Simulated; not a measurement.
# RuCd2Na3O6, r2SCAN with spin-orbit coupling: a self-consistent calculation at fixed positions

Program: an electronic-structure code (development build), plane waves with its own PAW datasets. The cell is a known structure type with other elements put in, at an estimated volume. It was generated, and needn't be a real material.

## Input

Lengths are in Å, energies in eV and positions fractional. Keys for the starting density, mixing and convergence are left out.

```yaml
crystal:
  lattice:
    - [2.82293, 4.876695, 0.0]
    - [2.82293, -4.876695, 0.0]
    - [1.935215, 0.0, -5.331425]
  atoms:
    - { symbol: Ru, position: [0.0, 0.0, 0.0] }
    - { symbol: Cd, position: [0.66744, 0.33256, 0.0] }
    - { symbol: Cd, position: [0.33256, 0.66744, 0.0] }
    - { symbol: Na, position: [0.5, 0.5, 0.5] }
    - { symbol: Na, position: [0.8322, 0.1678, 0.5] }
    - { symbol: Na, position: [0.1678, 0.8322, 0.5] }
    - { symbol: O, position: [0.6362, 0.9292, 0.2153] }
    - { symbol: O, position: [0.0708, 0.3638, 0.7847] }
    - { symbol: O, position: [0.3638, 0.0708, 0.7847] }
    - { symbol: O, position: [0.9292, 0.6362, 0.2153] }
    - { symbol: O, position: [0.7788, 0.7788, 0.7946] }
    - { symbol: O, position: [0.2212, 0.2212, 0.2054] }
kpoints:
  mp_grid: { grid: [4, 4, 4], shift: [0.0, 0.0, 0.0] }
magnetization:
  noncollinear: true
  spin_orbit: true
scf:
  occupations: { method: fermi_dirac }
hamiltonian:
  pseudopotentials: { kind: paw_fr }
  xc: r2scan
basis:
  ecutwfc: 500
```

## Result

- Free energy: -30282.5960 eV per cell, -2523.5497 eV per atom (its zero depends on the PAW datasets)
- Energy extrapolated to zero smearing: -30282.4768 eV per cell
- Valence electrons: 119
- k-points at the start of the run: 24
- Spin: spinor wavefunctions, with every site's spin moment under 0.01 μB

Electrons near each atom are the smooth valence density's integral over a sphere (radii in Å: Ru 1.40, Cd 1.40, Na 1.40, O 0.95). The spheres may overlap, only waves up to 11 Å⁻¹ are summed, and the values aren't ionic charges.

| Atom | Electrons |
|---|---|
| Ru 1 | 15.62 |
| Cd 2 | 18.78 |
| Cd 3 | 18.78 |
| Na 4 | 8.46 |
| Na 5 | 8.44 |
| Na 6 | 8.44 |
| O 7 | 5.67 |
| O 8 | 5.67 |
| O 9 | 5.67 |
| O 10 | 5.67 |
| O 11 | 5.68 |
| O 12 | 5.68 |

Long-wave Fourier components of the smooth valence density, as its integral over the cell times exp(-iG·r), in electrons:

| h k l | d, Å | Re | Im |
|---|---|---|---|
| 0 0 1 | 5.331 | 31.8 | 0.00 |
| 1 -1 0 | 4.877 | 0.56 | 0.00 |
| 0 1 0 | 4.662 | 0.59 | 0.00 |
| 1 0 0 | 4.662 | 0.59 | 0.00 |
| 0 1 1 | 4.186 | -0.57 | 0.00 |
| 1 0 1 | 4.186 | -0.57 | 0.00 |
| 1 -1 1 | 3.598 | -2.67 | 0.00 |
| 1 -1 -1 | 3.598 | -2.67 | 0.00 |
| 0 1 -1 | 3.081 | -5.00 | 0.00 |
| 1 0 -1 | 3.081 | -5.00 | 0.00 |
| 1 1 1 | 2.785 | 13.1 | 0.00 |
| 1 -2 0 | 2.772 | 13.2 | 0.00 |
| 2 -1 0 | 2.772 | 13.2 | 0.00 |
| 0 1 2 | 2.687 | -7.36 | 0.00 |

A later search on this cell and these settings reached a state 67 meV per atom lower, so the state above isn't the ground state.
